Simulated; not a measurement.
# Tl12Cr4O4, PBE +U: a self-consistent calculation at fixed positions

Program: an electronic-structure code (development build), plane waves with its own PAW datasets. The cell is a known structure type with other elements put in, at an estimated volume. It was generated, and needn't be a real material.

## Input

Lengths are in Å, energies in eV and positions fractional. Keys for the starting density, mixing and convergence are left out.

```yaml
crystal:
  lattice:
    - [0.0, 11.56932385, 0.0]
    - [6.67955329, 0.0, 0.0]
    - [0.0, 0.0, 5.94417866]
  atoms:
    - { symbol: Tl, position: [0.16078, 0.0, 0.25] }
    - { symbol: Tl, position: [0.66078, 0.5, 0.25] }
    - { symbol: Tl, position: [0.08039, 0.75883, 0.75] }
    - { symbol: Tl, position: [0.58039, 0.25883, 0.75] }
    - { symbol: Tl, position: [0.41961, 0.25883, 0.25] }
    - { symbol: Tl, position: [0.91961, 0.75883, 0.25] }
    - { symbol: Tl, position: [0.33922, 0.5, 0.75] }
    - { symbol: Tl, position: [0.83922, 0.0, 0.75] }
    - { symbol: Tl, position: [0.41961, 0.74117, 0.25] }
    - { symbol: Tl, position: [0.91961, 0.24117, 0.25] }
    - { symbol: Tl, position: [0.08039, 0.24117, 0.75] }
    - { symbol: Tl, position: [0.58039, 0.74117, 0.75] }
    - { symbol: Cr, position: [0.166665, 0.500005, 0.25] }
    - { symbol: Cr, position: [0.666665, 5.0e-06, 0.25] }
    - { symbol: Cr, position: [0.333335, 0.999995, 0.75] }
    - { symbol: Cr, position: [0.833335, 0.499995, 0.75] }
    - { symbol: O, position: [0.0, 0.0, 0.0] }
    - { symbol: O, position: [0.5, 0.5, 0.0] }
    - { symbol: O, position: [0.0, 0.0, 0.5] }
    - { symbol: O, position: [0.5, 0.5, 0.5] }
kpoints:
  mp_grid: { grid: [2, 3, 3], shift: [0.5, 0.5, 0.0] }
magnetization:
  spin_polarized: true
scf:
  occupations: { method: fermi_dirac }
hamiltonian:
  pseudopotentials: { kind: paw }
  xc: pbe
  hubbard:
    projectors: all-electron-ortho-atomic
    sites: [{ species: Cr, l: d, u_eff: 5.25 }]
basis:
  ecutwfc: 420
```

## Result

- Free energy: -153092.4949 eV per cell, -7654.6247 eV per atom (its zero depends on the PAW datasets)
- Energy extrapolated to zero smearing: -153092.3873 eV per cell
- Valence electrons: 236
- k-points at the start of the run: 9 (the crystal's symmetry wasn't imposed)
- Spin: collinear

Electrons near each atom are the smooth valence density's integral over a sphere (radii in Å: Tl 1.40, Cr 1.40, O 0.95). The spheres may overlap, only waves up to 11 Å⁻¹ are summed, and the values aren't ionic charges. The spin moments are the program's own, from other spheres that don't overlap.

| Atom | Electrons | Spin moment, μB |
|---|---|---|
| Tl 1 | 11.29 | 0.01 |
| Tl 2 | 11.29 | -0.01 |
| Tl 3 | 11.29 | 0.01 |
| Tl 4 | 11.29 | -0.01 |
| Tl 5 | 11.29 | 0.01 |
| Tl 6 | 11.29 | -0.01 |
| Tl 7 | 11.29 | 0.01 |
| Tl 8 | 11.29 | -0.01 |
| Tl 9 | 11.29 | 0.01 |
| Tl 10 | 11.29 | -0.01 |
| Tl 11 | 11.29 | 0.01 |
| Tl 12 | 11.29 | -0.01 |
| Cr 13 | 12.82 | 4.66 |
| Cr 14 | 12.82 | -4.66 |
| Cr 15 | 12.82 | 4.66 |
| Cr 16 | 12.82 | -4.66 |
| O 17 | 5.63 | 0.00 |
| O 18 | 5.63 | 0.00 |
| O 19 | 5.63 | 0.00 |
| O 20 | 5.63 | 0.00 |

Long-wave Fourier components of the smooth valence density, as its integral over the cell times exp(-iG·r), in electrons:

| h k l | d, Å | Re | Im |
|---|---|---|---|
| 1 1 0 | 5.785 | 24.4 | 0.00 |
| 1 -1 0 | 5.785 | 24.4 | 0.00 |
| 2 0 0 | 5.785 | 24.4 | 0.00 |
| 1 1 1 | 4.146 | 9.56 | 0.00 |
| 1 1 -1 | 4.146 | -9.56 | 0.00 |
| 1 -1 1 | 4.146 | 9.56 | 0.00 |
| 1 -1 -1 | 4.146 | -9.56 | 0.00 |
| 2 0 1 | 4.146 | -9.55 | 0.00 |
| 2 0 -1 | 4.146 | 9.55 | 0.00 |
| 0 2 0 | 3.340 | 28.9 | 0.00 |
| 3 1 0 | 3.340 | 28.9 | 0.00 |
| 3 -1 0 | 3.340 | 28.9 | 0.00 |
| 0 0 2 | 2.972 | -102 | 0.00 |
| 2 2 0 | 2.892 | -40.4 | 0.00 |

This state isn't known to be the ground state.
